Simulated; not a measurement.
# CdOs3N, revPBE0: a self-consistent calculation at fixed positions

Program: an electronic-structure code (development build), plane waves with its own PAW datasets. The cell is a known structure type with other elements put in, at an estimated volume. It was generated, and needn't be a real material.

## Input

Lengths are in Å, energies in eV and positions fractional. Keys for the starting density, mixing and convergence are left out.

```yaml
crystal:
  lattice:
    - [4.028102, 0.0, 0.0]
    - [0.0, 4.028102, 0.0]
    - [0.0, 0.0, 4.028102]
  atoms:
    - { symbol: Cd, position: [0.0, 0.0, 0.0], spin: 0.0 }
    - { symbol: Os, position: [0.0, 0.5, 0.5], spin: 1.4 }
    - { symbol: Os, position: [0.5, 0.0, 0.5], spin: -1.4 }
    - { symbol: Os, position: [0.5, 0.5, 0.0], spin: 1.4 }
    - { symbol: "N", position: [0.5, 0.5, 0.5], spin: 0.0 }
  symmetry: { detect: false, time_reversal: true }
kpoints:
  mp_grid: { grid: [3, 3, 3], shift: [0, 0, 0] }
magnetization:
  spin_polarized: true
scf:
  occupations: { method: fermi_dirac }
hamiltonian:
  pseudopotentials: { kind: paw }
  xc: revpbe0
basis:
  ecutwfc: 420
```

## Result

The hybrid ran on the mesh above. Its density was then corrected to a 5×5×5 mesh, by adding the change that a revPBE run showed between the two meshes.

- Free energy: -42812.7582 eV per cell, -8562.5516 eV per atom (its zero depends on the PAW datasets)
- Energy extrapolated to zero smearing: -42812.7491 eV per cell
- Valence electrons: 73
- k-points at the start of the run: 14
- Spin: collinear
- Total spin moment of the cell: about 0.4 μB

Electrons near each atom are the smooth valence density's integral over a sphere (radii in Å: Cd 1.40, Os 1.40, N 1.02). The spheres may overlap, only waves up to 11 Å⁻¹ are summed, and the values aren't ionic charges. The spin moments are the program's own, from other spheres that don't overlap.

| Atom | Electrons | Spin moment, μB |
|---|---|---|
| Cd 1 | 19.12 | 0.01 |
| Os 2 | 15.24 | 0.09 |
| Os 3 | 15.24 | 0.09 |
| Os 4 | 15.24 | 0.09 |
| N 5 | 5.47 | -0.01 |

Long-wave Fourier components of the smooth valence density, as its integral over the cell times exp(-iG·r), in electrons:

| h k l | d, Å | Re | Im |
|---|---|---|---|
| 0 0 1 | 4.028 | 0.55 | 0.00 |
| 0 1 0 | 4.028 | 0.55 | 0.00 |
| 1 0 0 | 4.028 | 0.55 | 0.00 |
| 0 1 1 | 2.848 | 7.40 | 0.00 |
| 0 1 -1 | 2.848 | 7.40 | 0.00 |
| 1 0 1 | 2.848 | 7.40 | 0.00 |
| 1 0 -1 | 2.848 | 7.40 | 0.00 |
| 1 1 0 | 2.848 | 7.40 | 0.00 |
| 1 -1 0 | 2.848 | 7.40 | 0.00 |
| 1 1 1 | 2.326 | 28.1 | 0.00 |
| 1 1 -1 | 2.326 | 28.1 | 0.00 |
| 1 -1 1 | 2.326 | 28.1 | 0.00 |
| 1 -1 -1 | 2.326 | 28.1 | 0.00 |
| 0 0 2 | 2.014 | 26.9 | 0.00 |

This state isn't known to be the ground state.
